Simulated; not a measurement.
# Fe2Ge2Li4S8, PBE: a self-consistent calculation at fixed positions

Program: an electronic-structure code (development build), plane waves with its own PAW datasets. The cell is a known structure type with other elements put in, then strained and with its atoms displaced. It was generated, and needn't be a real material.

## Input

Lengths are in Å, energies in eV and positions fractional. Keys for the starting density, mixing and convergence are left out.

```yaml
crystal:
  lattice:
    - [7.440014, -0.245667, -0.087891]
    - [-0.217485, 6.58284, -0.091536]
    - [-0.072345, -0.085109, 6.364071]
  atoms:
    - { symbol: Fe, position: [0.994652, 0.876057, 0.389906] }
    - { symbol: Fe, position: [0.495887, 0.165676, 0.89071] }
    - { symbol: Ge, position: [0.498557, 0.814174, 0.37365] }
    - { symbol: Ge, position: [0.005091, 0.176354, 0.887181] }
    - { symbol: Li, position: [0.754747, 0.677714, 0.88386] }
    - { symbol: Li, position: [0.744125, 0.322817, 0.371091] }
    - { symbol: Li, position: [0.251559, 0.664543, 0.845658] }
    - { symbol: Li, position: [0.264071, 0.326248, 0.376341] }
    - { symbol: S, position: [0.007125, 0.869916, 0.767066] }
    - { symbol: S, position: [0.50706, 0.124738, 0.279645] }
    - { symbol: S, position: [0.738849, 0.672585, 0.265314] }
    - { symbol: S, position: [0.76588, 0.322513, 0.758307] }
    - { symbol: S, position: [0.285223, 0.677323, 0.260574] }
    - { symbol: S, position: [0.247443, 0.329014, 0.759652] }
    - { symbol: S, position: [0.491118, 0.81105, 0.704088] }
    - { symbol: S, position: [0.009323, 0.196131, 0.228371] }
kpoints:
  mp_grid: { grid: [3, 3, 3], shift: [0.5, 0.0, 0.5] }
magnetization:
  spin_polarized: false
scf:
  occupations: { method: fermi_dirac }
  lower_state_search: "off"
hamiltonian:
  pseudopotentials: { kind: paw }
  xc: pbe
basis:
  ecutwfc: 420
```

## Result

- Free energy: -25591.7339 eV per cell, -1599.4834 eV per atom (its zero depends on the PAW datasets)
- Energy extrapolated to zero smearing: -25591.3623 eV per cell
- Valence electrons: 120
- k-points at the start of the run: 14
- Spin: not polarised

Electrons near each atom are the smooth valence density's integral over a sphere (radii in Å: Fe 1.40, Ge 1.40, Li 1.40, S 1.32). The spheres may overlap, only waves up to 11 Å⁻¹ are summed, and the values aren't ionic charges.

| Atom | Electrons |
|---|---|
| Fe 1 | 15.30 |
| Fe 2 | 15.27 |
| Ge 3 | 14.15 |
| Ge 4 | 13.56 |
| Li 5 | 2.90 |
| Li 6 | 3.10 |
| Li 7 | 3.13 |
| Li 8 | 3.05 |
| S 9 | 5.48 |
| S 10 | 5.49 |
| S 11 | 5.43 |
| S 12 | 5.38 |
| S 13 | 5.72 |
| S 14 | 5.46 |
| S 15 | 5.50 |
| S 16 | 5.48 |

Long-wave Fourier components of the smooth valence density, as its integral over the cell times exp(-iG·r), in electrons:

| h k l | d, Å | Re | Im |
|---|---|---|---|
| 1 0 0 | 7.426 | -1.26 | -0.92 |
| 0 1 0 | 6.570 | 25.1 | -2.03 |
| 0 0 1 | 6.361 | -0.89 | -0.76 |
| 1 -1 0 | 5.091 | 4.27 | 3.06 |
| 1 0 -1 | 4.891 | -2.21 | -1.20 |
| 1 0 1 | 4.773 | 0.91 | 0.00 |
| 1 1 0 | 4.766 | 3.01 | -2.87 |
| 0 1 -1 | 4.636 | -24.9 | -26.2 |
| 0 1 1 | 4.506 | 21.1 | -29.6 |
| 1 -1 1 | 3.985 | -0.62 | -4.35 |
| 1 -1 -1 | 3.965 | -6.41 | 0.26 |
| 1 1 -1 | 3.883 | -2.14 | 2.55 |
| 1 1 1 | 3.749 | -7.47 | -0.71 |
| 2 0 0 | 3.713 | 38.2 | 2.46 |

This state isn't known to be the ground state.
